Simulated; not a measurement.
# Zn2Pr2, r2SCAN: a self-consistent calculation at fixed positions

Program: an electronic-structure code (development build), plane waves with its own PAW datasets. The cell matches entry 1538771 of the Crystallography Open Database, at 1.039 times its volume per atom.

## Input

Lengths are in Å, energies in eV and positions fractional. Keys for the starting density, mixing and convergence are left out.

```yaml
crystal:
  lattice:
    - [3.73141515, 0.0, 0.0]
    - [0.0, 7.46283029, 0.0]
    - [0.0, 0.0, 3.73141515]
  atoms:
    - { symbol: Zn, position: [0.5, 0.25, 0.5] }
    - { symbol: Zn, position: [0.5, 0.75, 0.5] }
    - { symbol: Pr, position: [0.0, 0.0, 0.0], spin: 2.0 }
    - { symbol: Pr, position: [0.0, 0.5, 0.0], spin: -2.0 }
kpoints:
  mp_grid: { grid: [5, 3, 5], shift: [0.0, 0.0, 0.0] }
magnetization:
  spin_polarized: true
scf:
  occupations: { method: fermi_dirac }
hamiltonian:
  pseudopotentials: { kind: paw }
  xc: r2scan
basis:
  ecutwfc: 500
```

## Result

- Free energy: -20550.1237 eV per cell, -5137.5309 eV per atom (its zero depends on the PAW datasets)
- Energy extrapolated to zero smearing: -20550.0177 eV per cell
- Valence electrons: 50
- k-points at the start of the run: 12
- Spin: collinear
- Total spin moment of the cell: about 0.0 μB

Electrons near each atom are the smooth valence density's integral over a sphere (radii in Å: Zn 1.40, Pr 1.40). The spheres may overlap, only waves up to 11 Å⁻¹ are summed, and the values aren't ionic charges. The spin moments are the program's own, from other spheres that don't overlap.

| Atom | Electrons | Spin moment, μB |
|---|---|---|
| Zn 1 | 11.22 | 0.00 |
| Zn 2 | 11.22 | 0.00 |
| Pr 3 | 10.46 | 2.37 |
| Pr 4 | 10.46 | -2.37 |

Long-wave Fourier components of the smooth valence density, as its integral over the cell times exp(-iG·r), in electrons:

| h k l | d, Å | Re | Im |
|---|---|---|---|
| 0 0 1 | 3.731 | -4.37 | 0.00 |
| 1 0 0 | 3.731 | -4.37 | 0.00 |
| 0 2 0 | 3.731 | -4.32 | 0.00 |
| 1 0 1 | 2.639 | 24.8 | 0.00 |
| 1 0 -1 | 2.639 | 24.8 | 0.00 |
| 0 2 1 | 2.639 | 24.8 | 0.00 |
| 0 2 -1 | 2.639 | 24.8 | 0.00 |
| 1 2 0 | 2.639 | 24.8 | 0.00 |
| 1 -2 0 | 2.639 | 24.8 | 0.00 |
| 1 2 1 | 2.154 | -7.14 | 0.00 |
| 1 2 -1 | 2.154 | -7.14 | 0.00 |
| 1 -2 1 | 2.154 | -7.14 | 0.00 |
| 1 -2 -1 | 2.154 | -7.14 | 0.00 |
| 0 0 2 | 1.866 | 16.1 | 0.00 |

A later search on this cell and these settings reached a state 3.6 meV per atom lower, so the state above isn't the ground state. An open f shell has many self-consistent states, and a run often ends in a higher one.
